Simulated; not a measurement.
# ReO6Sr2Zn, r2SCAN: a self-consistent calculation at fixed positions

Program: an electronic-structure code (development build), plane waves with its own PAW datasets. The cell is strained, with displaced atoms. It was generated, and needn't be a real material.

## Input

Lengths are in Å, energies in eV and positions fractional. Keys for the starting density, mixing and convergence are left out.

```yaml
crystal:
  lattice:
    - [-0.043133, 5.550532, 0.009279]
    - [5.47844, -0.043133, -0.029447]
    - [2.738782, 2.747041, -4.119015]
  atoms:
    - { symbol: Re, position: [0.504176, 0.509679, 0.001524] }
    - { symbol: O, position: [0.261929, 0.241909, 0.485782] }
    - { symbol: O, position: [0.733358, 0.744963, 0.52632] }
    - { symbol: O, position: [0.214599, 0.292922, 0.027118] }
    - { symbol: O, position: [0.304604, 0.783454, 0.994207] }
    - { symbol: O, position: [0.764857, 0.697199, 0.012538] }
    - { symbol: O, position: [0.696678, 0.210308, 0.014241] }
    - { symbol: Sr, position: [0.742262, 0.233483, 0.505597] }
    - { symbol: Sr, position: [0.240558, 0.748188, 0.512094] }
    - { symbol: Zn, position: [0.002816, 0.983311, 0.020345] }
kpoints:
  mp_grid: { grid: [4, 4, 5], shift: [0.5, 0.0, 0.0] }
magnetization:
  spin_polarized: false
scf:
  occupations: { method: fermi_dirac, width: 0.0855 }
  lower_state_search: "off"
hamiltonian:
  pseudopotentials: { kind: paw }
  xc: r2scan
basis:
  ecutwfc: 500
```

## Result

- Free energy: -24736.2305 eV per cell, -2473.6230 eV per atom (its zero depends on the PAW datasets)
- Energy extrapolated to zero smearing: -24736.1676 eV per cell
- Valence electrons: 83
- k-points at the start of the run: 40
- Spin: not polarised

Electrons near each atom are the smooth valence density's integral over a sphere (radii in Å: Re 1.40, O 0.95, Sr 1.40, Zn 1.40). The spheres may overlap, only waves up to 11 Å⁻¹ are summed, and the values aren't ionic charges.

| Atom | Electrons |
|---|---|
| Re 1 | 14.84 |
| O 2 | 5.73 |
| O 3 | 5.76 |
| O 4 | 5.79 |
| O 5 | 5.82 |
| O 6 | 5.84 |
| O 7 | 5.74 |
| Sr 8 | 8.04 |
| Sr 9 | 8.02 |
| Zn 10 | 11.59 |

Long-wave Fourier components of the smooth valence density, as its integral over the cell times exp(-iG·r), in electrons:

| h k l | d, Å | Re | Im |
|---|---|---|---|
| 1 0 0 | 4.606 | -3.86 | 0.20 |
| 1 0 1 | 4.593 | -3.09 | -1.01 |
| 0 1 1 | 4.580 | -5.24 | 0.82 |
| 0 1 0 | 4.536 | -1.00 | 1.57 |
| 0 0 1 | 4.109 | 17.7 | -1.81 |
| 1 -1 0 | 3.929 | 16.5 | -0.47 |
| 1 1 1 | 3.869 | 16.6 | -1.63 |
| 1 -1 -1 | 2.854 | 14.7 | 1.93 |
| 1 -1 1 | 2.826 | 14.5 | -2.06 |
| 1 1 2 | 2.824 | 14.9 | -0.98 |
| 1 1 0 | 2.809 | 14.1 | -0.19 |
| 2 0 1 | 2.775 | 17.0 | -1.21 |
| 0 2 1 | 2.739 | 17.2 | 0.90 |
| 0 1 2 | 2.460 | 1.71 | -0.11 |

This state isn't known to be the ground state.
